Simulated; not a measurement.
# Ge4N4O2, a composed functional: a self-consistent calculation at fixed positions

Program: an electronic-structure code (development build), plane waves with its own PAW datasets. The cell is strained, with displaced atoms. It was generated, and needn't be a real material.

## Input

Lengths are in Å, energies in eV and positions fractional. Keys for the starting density, mixing and convergence are left out.

```yaml
crystal:
  lattice:
    - [4.626256, 2.858522, 0.001614]
    - [4.636869, -2.875773, 0.00188]
    - [-0.001917, 0.000237, -5.108577]
  atoms:
    - { symbol: Ge, position: [0.286884, 0.052637, 0.582174] }
    - { symbol: Ge, position: [0.690942, 0.988574, 0.08188] }
    - { symbol: Ge, position: [0.985627, 0.665995, 0.619222] }
    - { symbol: Ge, position: [0.988829, 0.336747, 0.108937] }
    - { symbol: "N", position: [0.315468, 0.056337, 0.264888] }
    - { symbol: "N", position: [0.687462, 0.924656, 0.729105] }
    - { symbol: "N", position: [0.94054, 0.67198, 0.281472] }
    - { symbol: "N", position: [0.033509, 0.310406, 0.720633] }
    - { symbol: O, position: [0.283976, 0.704374, 0.768113] }
    - { symbol: O, position: [0.714931, 0.301178, 0.261463] }
kpoints:
  mp_grid: { grid: [4, 4, 4], shift: [0.5, 0.5, 0.0] }
magnetization:
  spin_polarized: false
scf:
  occupations: { method: fermi_dirac }
  lower_state_search: "off"
hamiltonian:
  pseudopotentials: { kind: paw }
  xc: { exchange: pbe, correlation: lyp }
basis:
  ecutwfc: 420
```

## Result

- Free energy: -19849.5728 eV per cell, -1984.9573 eV per atom (its zero depends on the PAW datasets)
- Energy extrapolated to zero smearing: -19849.5728 eV per cell
- Valence electrons: 88
- k-points at the start of the run: 32
- Spin: not polarised

Electrons near each atom are the smooth valence density's integral over a sphere (radii in Å: Ge 1.40, N 1.02, O 0.95). The spheres may overlap, only waves up to 11 Å⁻¹ are summed, and the values aren't ionic charges.

| Atom | Electrons |
|---|---|
| Ge 1 | 14.67 |
| Ge 2 | 13.46 |
| Ge 3 | 14.63 |
| Ge 4 | 13.92 |
| N 5 | 5.17 |
| N 6 | 5.14 |
| N 7 | 5.10 |
| N 8 | 5.20 |
| O 9 | 5.57 |
| O 10 | 5.66 |

Long-wave Fourier components of the smooth valence density, as the integral over the cell of the density times exp(-iG·r), in electrons:

| h k l | d, Å | Re | Im |
|---|---|---|---|
| 0 0 1 | 5.109 | -2.03 | 0.56 |
| 0 1 0 | 4.884 | 11.7 | -2.38 |
| 1 0 0 | 4.868 | 18.8 | 2.02 |
| 1 1 0 | 4.631 | -24.0 | -1.46 |
| 0 1 -1 | 3.531 | 14.9 | -8.87 |
| 0 1 1 | 3.529 | -15.1 | -8.97 |
| 1 0 -1 | 3.525 | -15.8 | 14.2 |
| 1 0 1 | 3.523 | 12.1 | 17.1 |
| 1 1 -1 | 3.433 | 6.55 | 3.55 |
| 1 1 1 | 3.430 | 0.37 | 1.44 |
| 1 -1 0 | 2.867 | -19.5 | -1.33 |
| 1 2 0 | 2.723 | -31.8 | 0.62 |
| 2 1 0 | 2.714 | -30.7 | -2.80 |
| 0 0 2 | 2.554 | -8.26 | -30.9 |

This state isn't known to be the ground state.
